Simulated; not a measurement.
# TaCuN2, HSE06: a self-consistent calculation at fixed positions

Program: an electronic-structure code (development build), plane waves with its own PAW datasets. The cell is strained, with displaced atoms. It was generated, and needn't be a real material.

## Input

Lengths are in Å, energies in eV and positions fractional. Keys for the starting density, mixing and convergence are left out.

```yaml
crystal:
  lattice:
    - [3.163262, -0.017378, -0.020402]
    - [-1.59668, 2.824786, -0.020808]
    - [-0.027782, -1.943761, 5.995788]
  atoms:
    - { symbol: Ta, position: [0.513028, 0.992918, 0.485808] }
    - { symbol: Cu, position: [0.03351, 0.053145, 0.005179], spin: 1.0 }
    - { symbol: "N", position: [0.15269, 0.309071, 0.339038] }
    - { symbol: "N", position: [0.860127, 0.709963, 0.636123] }
kpoints:
  mp_grid: { grid: [4, 4, 2], shift: [0, 0, 0] }
magnetization:
  spin_polarized: true
scf:
  occupations: { method: fermi_dirac, width: 0.0434 }
hamiltonian:
  pseudopotentials: { kind: paw }
  xc: hse06
basis:
  ecutwfc: 420
```

## Result

The hybrid ran on the mesh above. Its free energy and density were then corrected to a 7×7×3 mesh, by adding the change that a PBE run showed between the two meshes.

- Free energy: -17325.2825 eV per cell, -4331.3206 eV per atom (its zero depends on the PAW datasets)
- Valence electrons: 42
- k-points at the start of the run: 20
- Spin: collinear, with every site's spin moment under 0.01 μB

Electrons near each atom are the smooth valence density's integral over a sphere (radii in Å: Ta 1.40, Cu 1.40, N 1.02). The spheres may overlap, only waves up to 11 Å⁻¹ are summed, and the values aren't ionic charges.

| Atom | Electrons |
|---|---|
| Ta 1 | 11.89 |
| Cu 2 | 18.37 |
| N 3 | 5.20 |
| N 4 | 5.11 |

Long-wave Fourier components of the smooth valence density, as its integral over the cell times exp(-iG·r), in electrons:

| h k l | d, Å | Re | Im |
|---|---|---|---|
| 0 0 1 | 5.974 | 1.60 | -1.92 |
| 0 0 2 | 2.987 | 18.8 | -0.14 |
| 0 1 -1 | 2.791 | 13.8 | -4.80 |
| 1 -1 0 | 2.738 | 11.9 | 2.54 |
| 1 0 0 | 2.704 | 11.8 | -2.60 |
| 0 1 0 | 2.669 | 16.6 | -4.16 |
| 1 -1 1 | 2.647 | 21.2 | 1.22 |
| 1 0 -1 | 2.641 | 20.6 | -3.55 |
| 0 1 -2 | 2.408 | 12.9 | -3.09 |
| 1 -1 -1 | 2.357 | 11.8 | 1.32 |
| 1 0 1 | 2.318 | 11.6 | -3.25 |
| 1 0 -2 | 2.203 | 3.55 | 0.22 |
| 1 -1 2 | 2.192 | 3.45 | -0.35 |
| 0 1 1 | 2.191 | 4.64 | -5.00 |

This state isn't known to be the ground state.
